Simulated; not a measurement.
# Al2F2Cl2, RPBE: a self-consistent calculation at fixed positions

Program: an electronic-structure code (development build), plane waves with its own PAW datasets. The cell is a known structure type with other elements put in, at an estimated volume. It was generated, and needn't be a real material.

## Input

Lengths are in Å, energies in eV and positions fractional. Keys for the starting density, mixing and convergence are left out.

```yaml
crystal:
  lattice:
    - [3.528724, 0.0, 0.0]
    - [0.0, 3.528724, 0.0]
    - [0.0, 0.0, 6.682901]
  atoms:
    - { symbol: Al, position: [0.0, 0.5, 0.17] }
    - { symbol: Al, position: [0.5, 0.0, 0.83] }
    - { symbol: F, position: [0.0, 0.0, 0.0] }
    - { symbol: F, position: [0.5, 0.5, 0.0] }
    - { symbol: Cl, position: [0.0, 0.5, 0.645] }
    - { symbol: Cl, position: [0.5, 0.0, 0.355] }
kpoints:
  mp_grid: { grid: [5, 5, 3], shift: [0.5, 0.5, 0.0] }
magnetization:
  spin_polarized: false
scf:
  occupations: { method: cold, width: 0.2533 }
  lower_state_search: "off"
hamiltonian:
  pseudopotentials: { kind: paw }
  xc: rpbe
basis:
  ecutwfc: 420
```

## Result

- Free energy: -4869.7058 eV per cell, -811.6176 eV per atom (its zero depends on the PAW datasets)
- Energy extrapolated to zero smearing: -4869.7002 eV per cell
- Valence electrons: 34
- k-points at the start of the run: 12
- Spin: not polarised

Electrons near each atom are the smooth valence density's integral over a sphere (radii in Å: Al 1.40, F 0.96, Cl 1.28). The spheres may overlap, only waves up to 11 Å⁻¹ are summed, and the values aren't ionic charges.

| Atom | Electrons |
|---|---|
| Al 1 | 2.04 |
| Al 2 | 2.04 |
| F 3 | 6.79 |
| F 4 | 6.79 |
| Cl 5 | 6.23 |
| Cl 6 | 6.23 |

Long-wave Fourier components of the smooth valence density, as its integral over the cell times exp(-iG·r), in electrons:

| h k l | d, Å | Re | Im |
|---|---|---|---|
| 0 0 1 | 6.683 | 7.58 | 0.00 |
| 0 0 2 | 3.341 | 8.34 | 0.00 |
| 0 1 1 | 3.120 | 0.00 | -4.97 |
| 0 1 -1 | 3.120 | 0.00 | 4.97 |
| 1 0 1 | 3.120 | 0.00 | 4.97 |
| 1 0 -1 | 3.120 | 0.00 | -4.97 |
| 1 1 0 | 2.495 | 4.37 | 0.00 |
| 1 -1 0 | 2.495 | 4.37 | 0.00 |
| 0 1 2 | 2.426 | 0.00 | 4.68 |
| 0 1 -2 | 2.426 | 0.00 | -4.68 |
| 1 0 2 | 2.426 | 0.00 | -4.68 |
| 1 0 -2 | 2.426 | 0.00 | 4.68 |
| 1 1 1 | 2.338 | 11.9 | 0.00 |
| 1 1 -1 | 2.338 | 11.9 | 0.00 |

This state isn't known to be the ground state.
